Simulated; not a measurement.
# Sr4Fe2F2O6, r2SCAN: a self-consistent calculation at fixed positions

Program: an electronic-structure code (development build), plane waves with its own PAW datasets. The cell is strained, with displaced atoms. It was generated, and needn't be a real material.

## Input

Lengths are in Å, energies in eV and positions fractional. Keys for the starting density, mixing and convergence are left out.

```yaml
crystal:
  lattice:
    - [3.818209, 0.004004, -0.002686]
    - [0.004004, 3.820399, -0.000383]
    - [-0.009154, -0.001304, 13.026046]
  atoms:
    - { symbol: Sr, position: [0.271236, 0.327814, 0.131476] }
    - { symbol: Sr, position: [0.696741, 0.713995, 0.877601] }
    - { symbol: Sr, position: [0.207548, 0.208597, 0.399575] }
    - { symbol: Sr, position: [0.743809, 0.782328, 0.596239] }
    - { symbol: Fe, position: [0.774328, 0.739483, 0.260935] }
    - { symbol: Fe, position: [0.307591, 0.232095, 0.711299] }
    - { symbol: F, position: [0.746896, 0.679501, 0.075539] }
    - { symbol: F, position: [0.284075, 0.224765, 0.940247] }
    - { symbol: O, position: [0.282579, 0.777166, 0.247994] }
    - { symbol: O, position: [0.790257, 0.238799, 0.250182] }
    - { symbol: O, position: [0.760899, 0.212364, 0.74881] }
    - { symbol: O, position: [0.249998, 0.744811, 0.757351] }
    - { symbol: O, position: [0.755683, 0.767488, 0.409219] }
    - { symbol: O, position: [0.253925, 0.253892, 0.570621] }
kpoints:
  mp_grid: { grid: [5, 5, 2], shift: [0.0, 0.5, 0.0] }
magnetization:
  spin_polarized: false
scf:
  occupations: { method: fermi_dirac }
  lower_state_search: "off"
hamiltonian:
  pseudopotentials: { kind: paw }
  xc: r2scan
basis:
  ecutwfc: 500
```

## Result

- Free energy: -28236.9432 eV per cell, -2016.9245 eV per atom (its zero depends on the PAW datasets)
- Energy extrapolated to zero smearing: -28236.7876 eV per cell
- Valence electrons: 122
- k-points at the start of the run: 26
- Spin: not polarised

Electrons near each atom are the smooth valence density's integral over a sphere (radii in Å: Sr 1.40, Fe 1.40, F 0.96, O 0.95). The spheres may overlap, only waves up to 11 Å⁻¹ are summed, and the values aren't ionic charges.

| Atom | Electrons |
|---|---|
| Sr 1 | 8.22 |
| Sr 2 | 8.10 |
| Sr 3 | 8.20 |
| Sr 4 | 8.11 |
| Fe 5 | 16.57 |
| Fe 6 | 16.55 |
| F 7 | 6.74 |
| F 8 | 6.72 |
| O 9 | 5.77 |
| O 10 | 5.76 |
| O 11 | 5.73 |
| O 12 | 5.69 |
| O 13 | 5.68 |
| O 14 | 5.73 |

Long-wave Fourier components of the smooth valence density, as its integral over the cell times exp(-iG·r), in electrons:

| h k l | d, Å | Re | Im |
|---|---|---|---|
| 0 0 1 | 13.026 | -4.55 | -2.32 |
| 0 0 2 | 6.513 | -30.6 | -4.40 |
| 0 0 3 | 4.342 | 7.96 | 3.35 |
| 0 1 0 | 3.820 | 0.22 | 0.13 |
| 1 0 0 | 3.818 | -4.77 | 0.59 |
| 0 1 -1 | 3.666 | -26.6 | -1.54 |
| 0 1 1 | 3.666 | 12.6 | 6.57 |
| 1 0 -1 | 3.665 | -22.1 | 9.99 |
| 1 0 1 | 3.663 | 15.4 | -6.82 |
| 1 0 -2 | 3.296 | 7.17 | -4.94 |
| 0 1 -2 | 3.296 | 5.42 | -6.76 |
| 0 1 2 | 3.295 | -9.87 | 1.24 |
| 1 0 2 | 3.292 | -5.71 | -0.42 |
| 0 0 4 | 3.256 | 13.3 | 6.15 |

This state isn't known to be the ground state.
